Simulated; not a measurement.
# F6AgSnGe, a composed functional: a self-consistent calculation at fixed positions

Program: an electronic-structure code (development build), plane waves with its own PAW datasets. The cell is a crystal's, with a point defect. It was generated, and needn't be a real material.

## Input

Lengths are in Å, energies in eV and positions fractional. Keys for the starting density, mixing and convergence are left out.

```yaml
crystal:
  lattice:
    - [5.297462, -0.062453, -0.090339]
    - [-2.629725, 4.783712, 0.082223]
    - [0.017643, -2.794655, 5.031213]
  atoms:
    - { symbol: F, position: [0.256867, 0.852893, 0.737746] }
    - { symbol: F, position: [0.742874, 0.141786, 0.256777] }
    - { symbol: F, position: [0.571942, 0.449007, 0.735622] }
    - { symbol: F, position: [0.422654, 0.555919, 0.290876] }
    - { symbol: F, position: [0.864135, 0.128415, 0.740441] }
    - { symbol: F, position: [0.120311, 0.878052, 0.267973] }
    - { symbol: Ag, position: [0.0031, 0.009556, 0.017109] }
    - { symbol: Sn, position: [0.488827, 0.993065, 0.498473] }
    - { symbol: Ge, position: [0.744976, 0.391958, 0.074101] }
kpoints:
  mp_grid: { grid: [4, 4, 4], shift: [0.0, 0.0, 0.5] }
magnetization:
  spin_polarized: false
scf:
  occupations: { method: fermi_dirac }
  lower_state_search: "off"
hamiltonian:
  pseudopotentials: { kind: paw }
  xc: { exchange: r2scan, correlation: pbe }
basis:
  ecutwfc: 500
```

## Result

- Free energy: -22800.6103 eV per cell, -2533.4011 eV per atom (its zero depends on the PAW datasets)
- Energy extrapolated to zero smearing: -22800.5528 eV per cell
- Valence electrons: 89
- k-points at the start of the run: 32
- Spin: not polarised

Electrons near each atom are the smooth valence density's integral over a sphere (radii in Å: F 0.96, Ag 1.40, Sn 1.40, Ge 1.40). The spheres may overlap, only waves up to 11 Å⁻¹ are summed, and the values aren't ionic charges.

| Atom | Electrons |
|---|---|
| F 1 | 6.77 |
| F 2 | 6.81 |
| F 3 | 6.73 |
| F 4 | 6.75 |
| F 5 | 6.79 |
| F 6 | 6.82 |
| Ag 7 | 18.17 |
| Sn 8 | 12.65 |
| Ge 9 | 12.61 |

Long-wave Fourier components of the smooth valence density, as its integral over the cell times exp(-iG·r), in electrons:

| h k l | d, Å | Re | Im |
|---|---|---|---|
| 0 0 1 | 5.053 | 11.5 | -6.75 |
| 1 -1 0 | 4.498 | -3.29 | -8.22 |
| 1 0 0 | 4.448 | 1.71 | 10.4 |
| 0 1 -1 | 4.420 | -1.63 | -10.1 |
| 0 1 0 | 4.172 | 21.1 | -7.27 |
| 1 0 -1 | 3.888 | 22.2 | 12.9 |
| 1 -1 1 | 3.871 | 17.4 | -6.31 |
| 1 -1 -1 | 3.009 | 14.9 | -7.17 |
| 1 0 1 | 2.971 | 23.7 | 7.87 |
| 0 1 -2 | 2.848 | 17.1 | -5.69 |
| 1 -2 1 | 2.721 | 10.7 | -2.15 |
| 1 1 -1 | 2.704 | 16.5 | -2.67 |
| 0 1 1 | 2.653 | -1.36 | -5.31 |
| 2 -1 0 | 2.649 | 10.2 | -5.09 |

This state isn't known to be the ground state.
